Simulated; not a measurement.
# Bi2O4I2Sr2, PBE: a self-consistent calculation at fixed positions

Program: an electronic-structure code (development build), plane waves with its own PAW datasets. The cell is a known structure type with other elements put in, then strained and with its atoms displaced. It was generated, and needn't be a real material.

## Input

Lengths are in Å, energies in eV and positions fractional. Keys for the starting density, mixing and convergence are left out.

```yaml
crystal:
  lattice:
    - [5.98344, 0.013701, 0.017274]
    - [2.976487, -6.680557, 0.028573]
    - [-0.01691, 0.017554, -5.866113]
  atoms:
    - { symbol: Bi, position: [0.0611, 0.859639, 0.747434] }
    - { symbol: Bi, position: [0.889437, 0.166231, 0.240896] }
    - { symbol: O, position: [0.258779, 0.960685, 0.998573] }
    - { symbol: O, position: [0.740963, 0.021225, 0.526666] }
    - { symbol: O, position: [0.727469, 0.009509, 0.006176] }
    - { symbol: O, position: [0.242368, 0.003428, 0.504309] }
    - { symbol: I, position: [0.751723, 0.494149, 0.713699] }
    - { symbol: I, position: [0.244127, 0.491177, 0.252875] }
    - { symbol: Sr, position: [0.382891, 0.2244, 0.743341] }
    - { symbol: Sr, position: [0.61812, 0.80826, 0.255103] }
kpoints:
  mp_grid: { grid: [4, 3, 3], shift: [0.0, 0.5, 0.0] }
magnetization:
  spin_polarized: false
scf:
  occupations: { method: fermi_dirac, width: 0.0264 }
  lower_state_search: "off"
hamiltonian:
  pseudopotentials: { kind: paw }
  xc: pbe
basis:
  ecutwfc: 420
```

## Result

- Free energy: -49184.4087 eV per cell, -4918.4409 eV per atom (its zero depends on the PAW datasets)
- Energy extrapolated to zero smearing: -49184.4087 eV per cell
- Valence electrons: 108
- k-points at the start of the run: 19
- Spin: not polarised

Electrons near each atom are the smooth valence density's integral over a sphere (radii in Å: Bi 1.40, O 0.95, I 1.40, Sr 1.40). The spheres may overlap, only waves up to 11 Å⁻¹ are summed, and the values aren't ionic charges.

| Atom | Electrons |
|---|---|
| Bi 1 | 12.72 |
| Bi 2 | 12.58 |
| O 3 | 5.57 |
| O 4 | 5.63 |
| O 5 | 5.62 |
| O 6 | 5.56 |
| I 7 | 15.14 |
| I 8 | 15.14 |
| Sr 9 | 8.06 |
| Sr 10 | 8.09 |

Long-wave Fourier components of the smooth valence density, as its integral over the cell times exp(-iG·r), in electrons:

| h k l | d, Å | Re | Im |
|---|---|---|---|
| 0 1 0 | 6.687 | 11.5 | -2.80 |
| 0 0 1 | 5.866 | -3.59 | 0.61 |
| 1 0 0 | 5.471 | 8.48 | 3.03 |
| 1 1 0 | 5.452 | 9.15 | 2.88 |
| 0 1 -1 | 4.423 | 8.13 | 0.07 |
| 0 1 1 | 4.397 | -1.65 | 2.67 |
| 1 1 -1 | 4.009 | -8.52 | 0.77 |
| 1 0 -1 | 4.007 | 6.31 | -3.36 |
| 1 0 1 | 3.995 | -7.14 | -0.87 |
| 1 1 1 | 3.978 | 10.0 | 4.09 |
| 1 -1 0 | 3.583 | 2.70 | 0.80 |
| 1 2 0 | 3.567 | 10.5 | -0.26 |
| 0 2 0 | 3.344 | 25.6 | 5.17 |
| 1 -1 1 | 3.059 | 42.0 | 6.74 |

This state isn't known to be the ground state.
